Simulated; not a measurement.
# Hg2Ag4I4Se2, r2SCAN +U: a self-consistent calculation at fixed positions

Program: an electronic-structure code (development build), plane waves with its own PAW datasets. The cell is a known structure type with other elements put in, then strained and with its atoms displaced. It was generated, and needn't be a real material.

## Input

Lengths are in Å, energies in eV and positions fractional. Keys for the starting density, mixing and convergence are left out.

```yaml
crystal:
  lattice:
    - [0.074527, 7.643212, 0.031884]
    - [6.905078, -3.752546, 0.060594]
    - [-0.078539, -0.030319, -7.175482]
  atoms:
    - { symbol: Hg, position: [0.046142, 0.017183, 0.088328] }
    - { symbol: Hg, position: [0.014135, 0.968923, 0.583804] }
    - { symbol: Ag, position: [0.484984, 0.672399, 0.230704] }
    - { symbol: Ag, position: [0.480927, 0.341015, 0.706962] }
    - { symbol: Ag, position: [0.849873, 0.336779, 0.22623] }
    - { symbol: Ag, position: [0.206533, 0.694974, 0.704846] }
    - { symbol: I, position: [0.413752, 0.30241, 0.260678] }
    - { symbol: I, position: [0.598012, 0.686411, 0.828596] }
    - { symbol: I, position: [0.138867, 0.703578, 0.31606] }
    - { symbol: I, position: [0.888068, 0.343726, 0.823847] }
    - { symbol: Se, position: [0.746977, 0.972431, 0.338494] }
    - { symbol: Se, position: [0.235884, 0.980577, 0.824347] }
kpoints:
  mp_grid: { grid: [3, 3, 3], shift: [0.0, 0.0, 0.0] }
magnetization:
  spin_polarized: false
scf:
  occupations: { method: fermi_dirac }
  lower_state_search: "off"
hamiltonian:
  pseudopotentials: { kind: paw }
  xc: r2scan
  hubbard:
    projectors: all-electron-ortho-atomic
    sites: [{ species: Hg, l: d, u_eff: 6.05 }]
basis:
  ecutwfc: 500
```

## Result

- Free energy: -99141.2400 eV per cell, -8261.7700 eV per atom (its zero depends on the PAW datasets)
- Energy extrapolated to zero smearing: -99141.2397 eV per cell
- Valence electrons: 216
- k-points at the start of the run: 14
- Spin: not polarised

Electrons near each atom are the smooth valence density's integral over a sphere (radii in Å: Hg 1.40, Ag 1.40, I 1.40, Se 1.40). The spheres may overlap, only waves up to 11 Å⁻¹ are summed, and the values aren't ionic charges.

| Atom | Electrons |
|---|---|
| Hg 1 | 18.55 |
| Hg 2 | 18.60 |
| Ag 3 | 18.11 |
| Ag 4 | 17.97 |
| Ag 5 | 17.93 |
| Ag 6 | 18.12 |
| I 7 | 15.12 |
| I 8 | 15.15 |
| I 9 | 15.13 |
| I 10 | 15.09 |
| Se 11 | 15.02 |
| Se 12 | 15.34 |

Eigenvalues of the Hubbard occupation matrices (for one spin):

- Hg 1 5d: 0.99 1.00 1.00 1.00 1.00
- Hg 2 5d: 0.98 1.00 1.00 1.00 1.00

Long-wave Fourier components of the smooth valence density, as its integral over the cell times exp(-iG·r), in electrons:

| h k l | d, Å | Re | Im |
|---|---|---|---|
| 0 0 1 | 7.174 | 0.69 | -2.85 |
| 0 1 0 | 6.940 | 8.54 | 9.61 |
| 1 0 0 | 6.750 | 12.5 | -13.8 |
| 1 -1 0 | 6.640 | 15.7 | -6.58 |
| 0 1 -1 | 5.043 | 1.39 | -8.07 |
| 1 0 -1 | 4.960 | -19.4 | 3.29 |
| 0 1 1 | 4.934 | -8.32 | -10.5 |
| 1 -1 1 | 4.881 | 30.5 | 1.95 |
| 1 0 1 | 4.873 | 17.5 | 2.69 |
| 1 -1 -1 | 4.865 | -24.8 | 0.10 |
| 1 1 0 | 3.993 | 64.5 | -10.3 |
| 1 -2 0 | 3.924 | 65.3 | -5.72 |
| 2 -1 0 | 3.821 | -71.1 | -8.68 |
| 0 0 2 | 3.587 | -83.1 | 2.23 |

This state isn't known to be the ground state.
